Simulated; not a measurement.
# Zr15EuAu8, PBE: a self-consistent calculation at fixed positions

Program: an electronic-structure code (development build), plane waves with its own PAW datasets. The cell is a crystal's, with a point defect. It was generated, and needn't be a real material.

## Input

Lengths are in Å, energies in eV and positions fractional. Keys for the starting density, mixing and convergence are left out.

```yaml
crystal:
  lattice:
    - [-0.048747, 6.45235, -0.076243]
    - [4.85256, -1.71664, 5.690282]
    - [8.11467, 1.619145, -5.741127]
  atoms:
    - { symbol: Zr, position: [0.176989, 0.91667, 0.236654] }
    - { symbol: Zr, position: [0.139482, 0.409015, 0.759943] }
    - { symbol: Zr, position: [0.172943, 0.677351, 0.996816] }
    - { symbol: Zr, position: [0.168497, 0.188957, 0.496914] }
    - { symbol: Zr, position: [0.665469, 0.925551, 0.257316] }
    - { symbol: Zr, position: [0.666358, 0.450424, 0.743213] }
    - { symbol: Zr, position: [0.68114, 0.676274, 0.987981] }
    - { symbol: Zr, position: [0.657688, 0.157699, 0.506742] }
    - { symbol: Zr, position: [0.335993, 0.80686, 0.513783] }
    - { symbol: Zr, position: [0.329343, 0.320945, 0.009257] }
    - { symbol: Eu, position: [0.339363, 0.580966, 0.256533], spin: 7.0 }
    - { symbol: Zr, position: [0.33377, 0.080627, 0.737859] }
    - { symbol: Zr, position: [0.835829, 0.827089, 0.497441] }
    - { symbol: Zr, position: [0.831208, 0.326902, 0.001752] }
    - { symbol: Zr, position: [0.847332, 0.597498, 0.241891] }
    - { symbol: Zr, position: [0.822056, 0.074214, 0.768223] }
    - { symbol: Au, position: [0.004588, 0.018777, 0.986822] }
    - { symbol: Au, position: [0.000288, 0.497465, 0.499844] }
    - { symbol: Au, position: [0.999489, 0.761861, 0.754787] }
    - { symbol: Au, position: [0.989907, 0.266118, 0.243844] }
    - { symbol: Au, position: [0.480616, 0.979813, 0.002751] }
    - { symbol: Au, position: [0.49338, 0.493768, 0.506864] }
    - { symbol: Au, position: [0.539513, 0.756974, 0.735453] }
    - { symbol: Au, position: [0.481498, 0.240954, 0.251629] }
kpoints:
  mp_grid: { grid: [3, 3, 2], shift: [0.5, 0.5, 0.0] }
magnetization:
  spin_polarized: true
scf:
  occupations: { method: fermi_dirac }
hamiltonian:
  pseudopotentials: { kind: paw }
  xc: pbe
basis:
  ecutwfc: 420
```

## Result

- Free energy: -176724.8270 eV per cell, -7363.5345 eV per atom (its zero depends on the PAW datasets)
- Energy extrapolated to zero smearing: -176724.5696 eV per cell
- Valence electrons: 349
- k-points at the start of the run: 10
- Spin: collinear

Electrons near each atom are the smooth valence density's integral over a sphere (radii in Å: Zr 1.40, Eu 1.40, Au 1.40). The spheres may overlap, only waves up to 11 Å⁻¹ are summed, and the values aren't ionic charges. The spin moments are the program's own, from other spheres that don't overlap.

| Atom | Electrons | Spin moment, μB |
|---|---|---|
| Zr 1 | 10.18 | 0.00 |
| Zr 2 | 10.15 | 0.01 |
| Zr 3 | 10.18 | -0.01 |
| Zr 4 | 10.10 | 0.00 |
| Zr 5 | 10.14 | 0.01 |
| Zr 6 | 10.14 | 0.01 |
| Zr 7 | 10.16 | -0.01 |
| Zr 8 | 10.15 | 0.00 |
| Zr 9 | 10.15 | 0.00 |
| Zr 10 | 10.11 | 0.00 |
| Eu 11 | 15.14 | 6.54 |
| Zr 12 | 10.16 | 0.00 |
| Zr 13 | 10.15 | 0.00 |
| Zr 14 | 10.16 | 0.00 |
| Zr 15 | 10.19 | -0.01 |
| Zr 16 | 10.19 | 0.00 |
| Au 17 | 18.05 | 0.00 |
| Au 18 | 18.02 | 0.00 |
| Au 19 | 18.07 | 0.00 |
| Au 20 | 17.99 | 0.00 |
| Au 21 | 18.06 | 0.00 |
| Au 22 | 18.04 | 0.00 |
| Au 23 | 18.10 | 0.00 |
| Au 24 | 18.00 | 0.00 |

Long-wave Fourier components of the smooth valence density, as its integral over the cell times exp(-iG·r), in electrons:

| h k l | d, Å | Re | Im |
|---|---|---|---|
| 0 0 1 | 9.896 | 0.34 | -1.69 |
| 0 1 0 | 7.422 | -3.11 | 4.62 |
| 0 1 1 | 6.221 | 3.65 | 5.36 |
| 1 0 0 | 6.168 | -1.20 | -3.33 |
| 1 0 1 | 5.713 | -4.57 | 2.90 |
| 0 1 -1 | 5.689 | 60.2 | -7.40 |
| 1 -1 0 | 5.458 | 2.92 | 7.62 |
| 1 -1 1 | 4.972 | 3.40 | 5.31 |
| 0 0 2 | 4.948 | -4.02 | -2.72 |
| 1 0 -1 | 4.859 | 16.7 | -4.70 |
| 1 -1 -1 | 4.608 | -4.92 | -10.1 |
| 0 1 2 | 4.306 | 2.35 | -2.07 |
| 1 1 0 | 4.252 | -6.82 | -1.89 |
| 1 0 2 | 4.248 | -1.77 | 5.39 |

This state isn't known to be the ground state.
